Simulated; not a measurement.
# F5CdSn, r2SCAN: a self-consistent calculation at fixed positions

Program: an electronic-structure code (development build), plane waves with its own PAW datasets. The cell is a crystal's, with a point defect. It was generated, and needn't be a real material.

## Input

Lengths are in Å, energies in eV and positions fractional. Keys for the starting density, mixing and convergence are left out.

```yaml
crystal:
  lattice:
    - [5.375544, -0.020999, -0.06228]
    - [-2.705958, 4.63837, 0.017726]
    - [-0.043816, -3.099156, 4.771291]
  atoms:
    - { symbol: F, position: [0.451975, 0.253435, 0.267503] }
    - { symbol: F, position: [0.026953, 0.446995, 0.266895] }
    - { symbol: F, position: [0.791553, 0.83049, 0.265156] }
    - { symbol: F, position: [0.593769, 0.7948, 0.772311] }
    - { symbol: F, position: [0.9492, 0.523861, 0.716674] }
    - { symbol: Cd, position: [0.512663, 0.022053, 0.487245] }
    - { symbol: Sn, position: [0.020727, 0.068771, 0.035193] }
kpoints:
  mp_grid: { grid: [4, 5, 4], shift: [0.5, 0.5, 0.5] }
magnetization:
  spin_polarized: false
scf:
  occupations: { method: fermi_dirac }
  lower_state_search: "off"
hamiltonian:
  pseudopotentials: { kind: paw }
  xc: r2scan
basis:
  ecutwfc: 500
```

## Result

- Free energy: -18355.6187 eV per cell, -2622.2312 eV per atom (its zero depends on the PAW datasets)
- Energy extrapolated to zero smearing: -18355.5803 eV per cell
- Valence electrons: 69
- k-points at the start of the run: 40
- Spin: not polarised

Electrons near each atom are the smooth valence density's integral over a sphere (radii in Å: F 0.96, Cd 1.40, Sn 1.40). The spheres may overlap, only waves up to 11 Å⁻¹ are summed, and the values aren't ionic charges.

| Atom | Electrons |
|---|---|
| F 1 | 6.69 |
| F 2 | 6.79 |
| F 3 | 6.68 |
| F 4 | 6.69 |
| F 5 | 6.66 |
| Cd 6 | 18.40 |
| Sn 7 | 12.47 |

Long-wave Fourier components of the smooth valence density, as its integral over the cell times exp(-iG·r), in electrons:

| h k l | d, Å | Re | Im |
|---|---|---|---|
| 0 0 1 | 4.761 | -8.58 | -10.1 |
| 1 -1 0 | 4.456 | -7.46 | 3.81 |
| 0 1 -1 | 4.410 | 6.00 | 3.80 |
| 1 0 0 | 4.376 | -3.34 | 8.69 |
| 1 0 -1 | 3.928 | 24.9 | -0.77 |
| 1 -1 1 | 3.874 | 21.3 | -1.62 |
| 0 1 0 | 3.873 | 16.5 | -2.02 |
| 1 -1 -1 | 2.859 | 24.6 | 10.2 |
| 0 1 -2 | 2.835 | 26.4 | -9.14 |
| 1 0 1 | 2.797 | 16.2 | -3.70 |
| 2 -1 0 | 2.687 | 5.09 | 6.66 |
| 1 -2 1 | 2.685 | 8.39 | 4.40 |
| 1 1 -1 | 2.667 | 8.52 | -8.54 |
| 1 0 -2 | 2.457 | -6.11 | 1.17 |

This state isn't known to be the ground state.
